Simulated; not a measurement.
# Cu2Bi4S8K2, PBE: a self-consistent calculation at fixed positions

Program: an electronic-structure code (development build), plane waves with its own PAW datasets. The cell is a slab in vacuum. It was generated, and needn't be a real material.

## Input

Lengths are in Å, energies in eV and positions fractional. Keys for the starting density, mixing and convergence are left out.

```yaml
crystal:
  lattice:
    - [7.164276, 0.0, 0.0]
    - [1.081944, -3.819209, 0.0]
    - [0.0, 0.0, 30.2950642]
  atoms:
    - { symbol: Cu, position: [0.751916, 0.134565, 0.5794262] }
    - { symbol: Cu, position: [0.31247, 0.876651, 0.34961526] }
    - { symbol: Bi, position: [0.317752, 0.348053, 0.71942624] }
    - { symbol: Bi, position: [0.797297, 0.611527, 0.49573003] }
    - { symbol: S, position: [0.527688, 0.262, 0.51014639] }
    - { symbol: S, position: [0.509162, 0.733637, 0.28057376] }
    - { symbol: S, position: [0.533666, 0.267492, 0.63665705] }
    - { symbol: S, position: [0.571619, 0.728454, 0.40605931] }
    - { symbol: Bi, position: [0.735892, 0.631116, 0.66800522] }
    - { symbol: Bi, position: [0.316757, 0.337879, 0.43956897] }
    - { symbol: S, position: [0.012704, 0.061703, 0.70316644] }
    - { symbol: S, position: [0.043254, 0.022456, 0.47106697] }
    - { symbol: K, position: [0.778613, 0.138605, 0.33648774] }
    - { symbol: K, position: [0.284336, 0.898935, 0.57218561] }
    - { symbol: S, position: [0.151767, 0.394201, 0.34524234] }
    - { symbol: S, position: [0.913204, 0.567333, 0.57184303] }
kpoints:
  mp_grid: { grid: [3, 5, 1], shift: [0.0, 0.0, 0.0] }
magnetization:
  spin_polarized: false
scf:
  occupations: { method: fermi_dirac, width: 0.0136 }
  lower_state_search: "off"
hamiltonian:
  pseudopotentials: { kind: paw }
  xc: pbe
efield:
  axis: 3
  dipole_correction: true
basis:
  ecutwfc: 420
```

## Result

- Free energy: -73131.7401 eV per cell, -4570.7338 eV per atom (its zero depends on the PAW datasets)
- Energy extrapolated to zero smearing: -73131.7354 eV per cell
- Valence electrons: 164
- k-points at the start of the run: 8
- Spin: not polarised

Electrons near each atom are the smooth valence density's integral over a sphere (radii in Å: Cu 1.40, Bi 1.40, S 1.32, K 1.40). The spheres may overlap, only waves up to 11 Å⁻¹ are summed, and the values aren't ionic charges.

| Atom | Electrons |
|---|---|
| Cu 1 | 18.70 |
| Cu 2 | 18.64 |
| Bi 3 | 12.60 |
| Bi 4 | 12.80 |
| S 5 | 5.40 |
| S 6 | 4.94 |
| S 7 | 5.41 |
| S 8 | 5.24 |
| Bi 9 | 12.72 |
| Bi 10 | 12.64 |
| S 11 | 5.16 |
| S 12 | 5.32 |
| K 13 | 7.85 |
| K 14 | 7.85 |
| S 15 | 5.33 |
| S 16 | 5.49 |

Long-wave Fourier components of the smooth valence density, as its integral over the cell times exp(-iG·r), in electrons:

| h k l | d, Å | Re | Im |
|---|---|---|---|
| 0 0 1 | 30.295 | -111 | 9.61 |
| 0 0 2 | 15.148 | 13.4 | -3.51 |
| 0 0 3 | 10.098 | 31.8 | -4.29 |
| 0 0 4 | 7.574 | -10.2 | -6.01 |
| 1 0 0 | 6.893 | -17.2 | 4.29 |
| 1 0 1 | 6.721 | -11.3 | -4.23 |
| 1 0 -1 | 6.721 | 28.1 | -17.1 |
| 1 0 2 | 6.274 | 43.3 | 11.1 |
| 1 0 -2 | 6.274 | -30.0 | 24.9 |
| 0 0 5 | 6.059 | -17.0 | 22.7 |
| 1 0 3 | 5.693 | -47.0 | -8.06 |
| 1 0 -3 | 5.693 | 24.6 | -15.5 |
| 1 0 4 | 5.098 | 18.1 | -2.26 |
| 1 0 -4 | 5.098 | -4.72 | 3.23 |

This state isn't known to be the ground state.
